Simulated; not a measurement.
# Mn3F8Cd2, PBE: a self-consistent calculation at fixed positions

Program: an electronic-structure code (development build), plane waves with its own PAW datasets. The cell is a known structure type with other elements put in, then strained and with its atoms displaced. It was generated, and needn't be a real material.

## Input

Lengths are in Å, energies in eV and positions fractional. Keys for the starting density, mixing and convergence are left out.

```yaml
crystal:
  lattice:
    - [0.013698, 6.127375, 0.005786]
    - [5.756039, -3.050945, -0.09074]
    - [1.83245, -0.000746, -4.999672]
  atoms:
    - { symbol: Mn, position: [0.257361, 0.980018, 0.002412] }
    - { symbol: Mn, position: [0.717358, 0.996979, 0.017443] }
    - { symbol: F, position: [0.078897, 0.19299, 0.059935] }
    - { symbol: F, position: [0.920254, 0.82915, 0.919547] }
    - { symbol: Mn, position: [0.983445, 0.987396, 0.531348] }
    - { symbol: F, position: [0.337769, 0.192191, 0.61874] }
    - { symbol: F, position: [0.182328, 0.844449, 0.39493] }
    - { symbol: F, position: [0.681236, 0.817276, 0.385928] }
    - { symbol: F, position: [0.857287, 0.183364, 0.596798] }
    - { symbol: Cd, position: [0.71644, 0.452751, 0.353518] }
    - { symbol: Cd, position: [0.260036, 0.570631, 0.62956] }
    - { symbol: F, position: [0.645296, 0.210589, 0.055117] }
    - { symbol: F, position: [0.422772, 0.828609, 0.935086] }
kpoints:
  mp_grid: { grid: [4, 4, 4], shift: [0.0, 0.0, 0.0] }
magnetization:
  spin_polarized: false
scf:
  occupations: { method: tetrahedron }
  lower_state_search: "off"
hamiltonian:
  pseudopotentials: { kind: paw }
  xc: pbe
basis:
  ecutwfc: 420
```

## Result

- Free energy: -34665.5145 eV per cell, -2666.5780 eV per atom (its zero depends on the PAW datasets)
- Valence electrons: 141
- k-points at the start of the run: 36
- Spin: not polarised

Electrons near each atom are the smooth valence density's integral over a sphere (radii in Å: Mn 1.40, F 0.96, Cd 1.40). The spheres may overlap, only waves up to 11 Å⁻¹ are summed, and the values aren't ionic charges.

| Atom | Electrons |
|---|---|
| Mn 1 | 15.13 |
| Mn 2 | 15.98 |
| F 3 | 6.69 |
| F 4 | 6.75 |
| Mn 5 | 14.87 |
| F 6 | 6.72 |
| F 7 | 6.75 |
| F 8 | 6.74 |
| F 9 | 6.73 |
| Cd 10 | 18.59 |
| Cd 11 | 18.63 |
| F 12 | 6.78 |
| F 13 | 6.83 |

Long-wave Fourier components of the smooth valence density, as its integral over the cell times exp(-iG·r), in electrons:

| h k l | d, Å | Re | Im |
|---|---|---|---|
| 0 1 0 | 5.381 | 28.0 | 3.57 |
| 1 0 0 | 5.336 | 7.34 | 2.39 |
| 1 -1 0 | 5.314 | 1.32 | 0.84 |
| 0 0 1 | 4.971 | -5.37 | 0.71 |
| 0 1 1 | 4.554 | 28.7 | 1.20 |
| 1 0 1 | 4.006 | 14.2 | 6.15 |
| 1 -1 -1 | 4.005 | 7.88 | 0.07 |
| 1 0 -1 | 3.355 | -34.3 | -2.32 |
| 1 -1 1 | 3.344 | -31.5 | 0.92 |
| 0 1 -1 | 3.134 | 30.7 | -4.17 |
| 1 1 0 | 3.102 | 24.6 | -0.78 |
| 1 1 1 | 3.096 | -37.6 | -2.67 |
| 1 -2 0 | 3.089 | 19.4 | 2.33 |
| 1 -2 -1 | 3.087 | -41.4 | -6.41 |

This state isn't known to be the ground state.
